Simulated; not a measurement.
# Co4N2AlB2Fe2, r2SCAN +U: a self-consistent calculation at fixed positions

Program: an electronic-structure code (development build), plane waves with its own PAW datasets. The cell is a stack of two films. It was generated, and needn't be a real material.

## Input

Lengths are in Å, energies in eV and positions fractional. Keys for the starting density, mixing and convergence are left out.

```yaml
crystal:
  lattice:
    - [2.950878, -0.046578, 0.058501]
    - [-0.061214, 3.765261, 0.048755]
    - [0.218198, 0.138368, 11.01912]
  atoms:
    - { symbol: Co, position: [0.010966, 0.945934, 0.062922], spin: 3.0 }
    - { symbol: Co, position: [0.490585, 0.813988, 0.31455], spin: -3.0 }
    - { symbol: Co, position: [0.989737, 0.309766, 0.304579], spin: 3.0 }
    - { symbol: Co, position: [0.497178, 0.459696, 0.064669], spin: -3.0 }
    - { symbol: "N", position: [0.98013, 0.588371, 0.435254] }
    - { symbol: "N", position: [0.4711, 0.117597, 0.193366] }
    - { symbol: Al, position: [0.680842, 0.034372, 0.600488] }
    - { symbol: B, position: [0.682557, 0.523749, 0.829733] }
    - { symbol: B, position: [0.675238, 0.016857, 0.784145] }
    - { symbol: Fe, position: [0.158438, 0.519515, 0.720499], spin: 4.0 }
    - { symbol: Fe, position: [0.194031, 0.024718, 0.883296], spin: -4.0 }
kpoints:
  mp_grid: { grid: [6, 5, 2], shift: [0.5, 0.5, 0.5] }
magnetization:
  spin_polarized: true
scf:
  occupations: { method: fermi_dirac, width: 0.0198 }
hamiltonian:
  pseudopotentials: { kind: paw }
  xc: r2scan
  hubbard:
    projectors: all-electron-ortho-atomic
    sites:
      - { species: Co, l: d, u: 7.62, j: 0.66 }
      - { species: Fe, l: d, u: 5.4, j: 0.46 }
basis:
  ecutwfc: 500
```

## Result

- Free energy: -31097.4864 eV per cell, -2827.0442 eV per atom (its zero depends on the PAW datasets)
- Energy extrapolated to zero smearing: -31097.4858 eV per cell
- Valence electrons: 119
- k-points at the start of the run: 30
- Spin: collinear
- Total spin moment of the cell: about 1.3 μB

Electrons near each atom are the smooth valence density's integral over a sphere (radii in Å: Co 1.39, N 1.02, Al 1.40, B 1.15, Fe 1.40). The spheres may overlap, only waves up to 11 Å⁻¹ are summed, and the values aren't ionic charges. The spin moments are the program's own, from other spheres that don't overlap.

| Atom | Electrons | Spin moment, μB |
|---|---|---|
| Co 1 | 17.10 | 1.67 |
| Co 2 | 17.39 | -1.53 |
| Co 3 | 17.15 | 2.33 |
| Co 4 | 16.89 | -1.70 |
| N 5 | 4.73 | 0.34 |
| N 6 | 5.16 | 0.01 |
| Al 7 | 2.07 | -0.03 |
| B 8 | 3.15 | 0.04 |
| B 9 | 3.54 | 0.04 |
| Fe 10 | 16.15 | 2.35 |
| Fe 11 | 16.62 | -2.15 |

Long-wave Fourier components of the smooth valence density, as its integral over the cell times exp(-iG·r), in electrons:

| h k l | d, Å | Re | Im |
|---|---|---|---|
| 0 0 1 | 11.010 | 24.1 | -17.7 |
| 0 0 2 | 5.505 | -16.0 | 9.37 |
| 0 1 0 | 3.763 | 0.61 | 0.04 |
| 0 0 3 | 3.670 | 26.4 | -17.0 |
| 0 1 1 | 3.590 | 12.0 | -8.44 |
| 0 1 -1 | 3.532 | 15.2 | 0.63 |
| 0 1 2 | 3.146 | 6.35 | 15.2 |
| 0 1 -2 | 3.069 | 8.65 | -8.36 |
| 1 0 0 | 2.948 | 8.62 | -18.6 |
| 1 0 1 | 2.877 | 11.2 | 2.14 |
| 1 0 -1 | 2.819 | -14.8 | -16.0 |
| 0 0 4 | 2.752 | -1.14 | -34.0 |
| 0 1 3 | 2.663 | -3.69 | 24.3 |
| 1 0 2 | 2.643 | 3.69 | 9.82 |

This state isn't known to be the ground state.
